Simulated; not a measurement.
# Li2Cs4F12Ga2, r2SCAN: a self-consistent calculation at fixed positions

Program: an electronic-structure code (development build), plane waves with its own PAW datasets. The cell is a slab in vacuum. It was generated, and needn't be a real material.

## Input

Lengths are in Å, energies in eV and positions fractional. Keys for the starting density, mixing and convergence are left out.

```yaml
crystal:
  lattice:
    - [6.417681, 0.0, 0.0]
    - [3.47861, -5.156371, 0.0]
    - [0.0, 0.0, 25.88148788]
  atoms:
    - { symbol: Li, position: [0.989273, 0.982114, 0.32842007] }
    - { symbol: Li, position: [0.015664, 0.994888, 0.51841964] }
    - { symbol: Cs, position: [0.288946, 0.386716, 0.47541306] }
    - { symbol: Cs, position: [0.42427, 0.335848, 0.66887157] }
    - { symbol: Cs, position: [0.669517, 0.690288, 0.36061888] }
    - { symbol: Cs, position: [0.664429, 0.693783, 0.56384328] }
    - { symbol: F, position: [0.170592, 0.146603, 0.3769779] }
    - { symbol: F, position: [0.143818, 0.118581, 0.57515742] }
    - { symbol: F, position: [0.171072, 0.729576, 0.37329706] }
    - { symbol: F, position: [0.154078, 0.723017, 0.57382423] }
    - { symbol: F, position: [0.701198, 0.166313, 0.3888841] }
    - { symbol: F, position: [0.741533, 0.134928, 0.58285669] }
    - { symbol: F, position: [0.839743, 0.316293, 0.46718343] }
    - { symbol: F, position: [0.914636, 0.307944, 0.67157993] }
    - { symbol: F, position: [0.87181, 0.925754, 0.47194728] }
    - { symbol: F, position: [0.849016, 0.924233, 0.66783826] }
    - { symbol: F, position: [0.302738, 0.90429, 0.47004773] }
    - { symbol: F, position: [0.281224, 0.875113, 0.66594557] }
    - { symbol: Ga, position: [0.007067, 0.99058, 0.42394808] }
    - { symbol: Ga, position: [0.981525, 0.04604, 0.62265967] }
kpoints:
  mp_grid: { grid: [4, 4, 1], shift: [0.5, 0.0, 0.0] }
magnetization:
  spin_polarized: false
scf:
  occupations: { method: fermi_dirac }
  lower_state_search: "off"
hamiltonian:
  pseudopotentials: { kind: paw }
  xc: r2scan
efield:
  axis: 3
  dipole_correction: true
basis:
  ecutwfc: 500
```

## Result

- Free energy: -40470.4108 eV per cell, -2023.5205 eV per atom (its zero depends on the PAW datasets)
- Energy extrapolated to zero smearing: -40470.3438 eV per cell
- Valence electrons: 152
- k-points at the start of the run: 8
- Spin: not polarised

Electrons near each atom are the smooth valence density's integral over a sphere (radii in Å: Li 1.40, Cs 1.40, F 0.96, Ga 1.40). The spheres may overlap, only waves up to 11 Å⁻¹ are summed, and the values aren't ionic charges.

| Atom | Electrons |
|---|---|
| Li 1 | 3.13 |
| Li 2 | 4.11 |
| Cs 3 | 6.69 |
| Cs 4 | 6.73 |
| Cs 5 | 6.67 |
| Cs 6 | 6.68 |
| F 7 | 6.70 |
| F 8 | 6.79 |
| F 9 | 6.77 |
| F 10 | 6.74 |
| F 11 | 6.75 |
| F 12 | 6.87 |
| F 13 | 6.73 |
| F 14 | 6.68 |
| F 15 | 6.88 |
| F 16 | 6.77 |
| F 17 | 6.72 |
| F 18 | 6.67 |
| Ga 19 | 13.43 |
| Ga 20 | 13.97 |

Long-wave Fourier components of the smooth valence density, as its integral over the cell times exp(-iG·r), in electrons:

| h k l | d, Å | Re | Im |
|---|---|---|---|
| 0 0 1 | 25.881 | -116 | 13.8 |
| 0 0 2 | 12.941 | 38.3 | -9.69 |
| 0 0 3 | 8.627 | 25.4 | -9.48 |
| 0 0 4 | 6.470 | -40.2 | 23.3 |
| 1 1 0 | 5.576 | 45.8 | -5.21 |
| 1 1 1 | 5.450 | -36.3 | 10.1 |
| 1 1 -1 | 5.450 | -35.2 | -2.20 |
| 1 0 0 | 5.320 | 39.7 | -0.63 |
| 1 0 1 | 5.211 | -33.0 | 4.84 |
| 1 0 -1 | 5.211 | -30.2 | -2.89 |
| 0 0 5 | 5.176 | 17.9 | -17.7 |
| 0 1 0 | 5.156 | 45.4 | -5.24 |
| 1 1 2 | 5.120 | 12.3 | -6.33 |
| 1 1 -2 | 5.120 | 12.7 | 4.24 |

This state isn't known to be the ground state.
